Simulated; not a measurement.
# SiPd2FI, r2SCAN: a self-consistent calculation at fixed positions

Program: an electronic-structure code (development build), plane waves with its own PAW datasets. The cell is a crystal's, with a point defect. It was generated, and needn't be a real material.

## Input

Lengths are in Å, energies in eV and positions fractional. Keys for the starting density, mixing and convergence are left out.

```yaml
crystal:
  lattice:
    - [4.482563, 0.1449, -0.038514]
    - [0.1449, 4.350766, 0.00176]
    - [-0.038514, 0.00176, 4.506487]
  atoms:
    - { symbol: Si, position: [0.492195, 0.489603, 0.507455] }
    - { symbol: Pd, position: [0.001899, 0.506505, 0.497176] }
    - { symbol: F, position: [0.501272, 0.018962, 0.49519] }
    - { symbol: Pd, position: [0.501424, 0.50851, 0.996232] }
    - { symbol: I, position: [0.009215, 0.98718, 0.987972] }
kpoints:
  mp_grid: { grid: [4, 4, 4], shift: [0.5, 0.5, 0.0] }
magnetization:
  spin_polarized: false
scf:
  occupations: { method: fermi_dirac }
  lower_state_search: "off"
hamiltonian:
  pseudopotentials: { kind: paw }
  xc: r2scan
basis:
  ecutwfc: 500
```

## Result

- Free energy: -22947.6618 eV per cell, -4589.5324 eV per atom (its zero depends on the PAW datasets)
- Energy extrapolated to zero smearing: -22947.6492 eV per cell
- Valence electrons: 64
- k-points at the start of the run: 32
- Spin: not polarised

Electrons near each atom are the smooth valence density's integral over a sphere (radii in Å: Si 1.40, Pd 1.40, F 0.96, I 1.40). The spheres may overlap, only waves up to 11 Å⁻¹ are summed, and the values aren't ionic charges.

| Atom | Electrons |
|---|---|
| Si 1 | 4.06 |
| Pd 2 | 17.41 |
| F 3 | 6.71 |
| Pd 4 | 17.41 |
| I 5 | 15.01 |

Long-wave Fourier components of the smooth valence density, as its integral over the cell times exp(-iG·r), in electrons:

| h k l | d, Å | Re | Im |
|---|---|---|---|
| 0 0 1 | 4.506 | 4.57 | 1.00 |
| 1 0 0 | 4.475 | 4.57 | -0.86 |
| 0 1 0 | 4.344 | -11.8 | 1.54 |
| 1 1 0 | 3.224 | 6.25 | 1.00 |
| 1 0 -1 | 3.203 | -7.15 | -0.74 |
| 1 0 1 | 3.148 | -7.01 | 0.06 |
| 0 1 1 | 3.130 | 5.89 | 2.19 |
| 0 1 -1 | 3.125 | 6.05 | 1.25 |
| 1 -1 0 | 3.019 | 5.63 | -1.81 |
| 1 1 -1 | 2.636 | 34.1 | -3.02 |
| 1 1 1 | 2.608 | 33.8 | -0.42 |
| 1 -1 -1 | 2.523 | 32.7 | -1.14 |
| 1 -1 1 | 2.494 | 32.5 | 1.33 |
| 0 0 2 | 2.253 | 29.5 | 2.11 |

This state isn't known to be the ground state.
